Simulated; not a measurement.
# B4Pd4, r2SCAN: a self-consistent calculation at fixed positions

Program: an electronic-structure code (development build), plane waves with its own PAW datasets. The cell is a known structure type with other elements put in, at an estimated volume. It was generated, and needn't be a real material.

## Input

Lengths are in Å, energies in eV and positions fractional. Keys for the starting density, mixing and convergence are left out.

```yaml
crystal:
  lattice:
    - [5.05220591, 0.0, 0.0]
    - [0.0, 3.04163445, 0.0]
    - [0.0, 0.0, 5.46900004]
  atoms:
    - { symbol: B, position: [0.19, 0.25, 0.575] }
    - { symbol: B, position: [0.31, 0.75, 0.075] }
    - { symbol: B, position: [0.69, 0.25, 0.925] }
    - { symbol: B, position: [0.81, 0.75, 0.425] }
    - { symbol: Pd, position: [0.005, 0.25, 0.188] }
    - { symbol: Pd, position: [0.495, 0.75, 0.688] }
    - { symbol: Pd, position: [0.505, 0.25, 0.312] }
    - { symbol: Pd, position: [0.995, 0.75, 0.812] }
kpoints:
  mp_grid: { grid: [4, 6, 4], shift: [0.5, 0.5, 0.5] }
magnetization:
  spin_polarized: false
scf:
  occupations: { method: fermi_dirac }
  lower_state_search: "off"
hamiltonian:
  pseudopotentials: { kind: paw }
  xc: r2scan
basis:
  ecutwfc: 500
```

## Result

- Free energy: -28566.3554 eV per cell, -3570.7944 eV per atom (its zero depends on the PAW datasets)
- Energy extrapolated to zero smearing: -28566.2916 eV per cell
- Valence electrons: 84
- k-points at the start of the run: 12
- Spin: not polarised

Electrons near each atom are the smooth valence density's integral over a sphere (radii in Å: B 1.15, Pd 1.40). The spheres may overlap, only waves up to 11 Å⁻¹ are summed, and the values aren't ionic charges.

| Atom | Electrons |
|---|---|
| B 1 | 2.82 |
| B 2 | 2.82 |
| B 3 | 2.82 |
| B 4 | 2.82 |
| Pd 5 | 17.96 |
| Pd 6 | 17.96 |
| Pd 7 | 17.96 |
| Pd 8 | 17.96 |

Long-wave Fourier components of the smooth valence density, as its integral over the cell times exp(-iG·r), in electrons:

| h k l | d, Å | Re | Im |
|---|---|---|---|
| 1 0 1 | 3.711 | 18.0 | 0.00 |
| 1 0 -1 | 3.711 | 18.0 | 0.00 |
| 0 0 2 | 2.735 | -27.9 | 0.00 |
| 0 1 1 | 2.658 | -36.7 | 0.00 |
| 0 1 -1 | 2.658 | 36.7 | 0.00 |
| 2 0 0 | 2.526 | 36.8 | 0.00 |
| 1 0 2 | 2.405 | -3.22 | 0.00 |
| 1 0 -2 | 2.405 | 3.22 | 0.00 |
| 1 1 1 | 2.352 | 2.12 | 0.00 |
| 1 1 -1 | 2.352 | 2.12 | 0.00 |
| 1 -1 1 | 2.352 | -2.12 | 0.00 |
| 1 -1 -1 | 2.352 | -2.12 | 0.00 |
| 2 0 1 | 2.293 | -1.15 | 0.00 |
| 2 0 -1 | 2.293 | 1.15 | 0.00 |

This state isn't known to be the ground state.
